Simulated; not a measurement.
# Bi2Ca6, PBE: a self-consistent calculation at fixed positions

Program: an electronic-structure code (development build), plane waves with its own PAW datasets. The cell is a known structure type with other elements put in, then strained and with its atoms displaced. It was generated, and needn't be a real material.

## Input

Lengths are in Å, energies in eV and positions fractional. Keys for the starting density, mixing and convergence are left out.

```yaml
crystal:
  lattice:
    - [5.62908, 0.08858, 0.041805]
    - [-2.737827, 4.831439, -0.088873]
    - [0.074087, -0.139092, 9.930258]
  atoms:
    - { symbol: Bi, position: [0.3975, 0.745237, 0.229196] }
    - { symbol: Bi, position: [0.619084, 0.30619, 0.756126] }
    - { symbol: Ca, position: [0.979303, 0.032003, 0.245199] }
    - { symbol: Ca, position: [0.893258, 0.961037, 0.742383] }
    - { symbol: Ca, position: [0.276494, 0.67541, 0.593993] }
    - { symbol: Ca, position: [0.692463, 0.300964, 0.067915] }
    - { symbol: Ca, position: [0.292504, 0.621514, 0.89427] }
    - { symbol: Ca, position: [0.68364, 0.393839, 0.417504] }
kpoints:
  mp_grid: { grid: [4, 4, 2], shift: [0.5, 0.5, 0.0] }
magnetization:
  spin_polarized: false
scf:
  occupations: { method: fermi_dirac, width: 0.1198 }
  lower_state_search: "off"
hamiltonian:
  pseudopotentials: { kind: paw }
  xc: pbe
basis:
  ecutwfc: 420
```

## Result

- Free energy: -35696.0096 eV per cell, -4462.0012 eV per atom (its zero depends on the PAW datasets)
- Energy extrapolated to zero smearing: -35695.8298 eV per cell
- Valence electrons: 90
- k-points at the start of the run: 16
- Spin: not polarised

Electrons near each atom are the smooth valence density's integral over a sphere (radii in Å: Bi 1.40, Ca 1.40). The spheres may overlap, only waves up to 11 Å⁻¹ are summed, and the values aren't ionic charges.

| Atom | Electrons |
|---|---|
| Bi 1 | 12.95 |
| Bi 2 | 12.98 |
| Ca 3 | 8.46 |
| Ca 4 | 8.48 |
| Ca 5 | 8.45 |
| Ca 6 | 8.45 |
| Ca 7 | 8.47 |
| Ca 8 | 8.39 |

Long-wave Fourier components of the smooth valence density, as its integral over the cell times exp(-iG·r), in electrons:

| h k l | d, Å | Re | Im |
|---|---|---|---|
| 0 0 1 | 9.927 | 2.20 | 2.57 |
| 0 0 2 | 4.963 | -24.3 | -2.14 |
| 1 0 0 | 4.941 | -13.2 | 5.97 |
| 0 1 0 | 4.872 | -6.61 | 1.17 |
| 1 -1 0 | 4.807 | -14.3 | 3.55 |
| 1 0 -1 | 4.425 | 1.37 | 0.28 |
| 0 1 -1 | 4.424 | -5.03 | 1.92 |
| 1 0 1 | 4.422 | -5.03 | -0.11 |
| 1 -1 1 | 4.373 | 4.10 | 3.76 |
| 0 1 1 | 4.326 | 7.23 | -7.66 |
| 1 -1 -1 | 4.281 | -9.04 | 4.35 |
| 0 1 -2 | 3.527 | -17.6 | 2.36 |
| 1 0 -2 | 3.503 | 1.32 | -2.08 |
| 1 -1 2 | 3.501 | -6.01 | -2.08 |

This state isn't known to be the ground state.
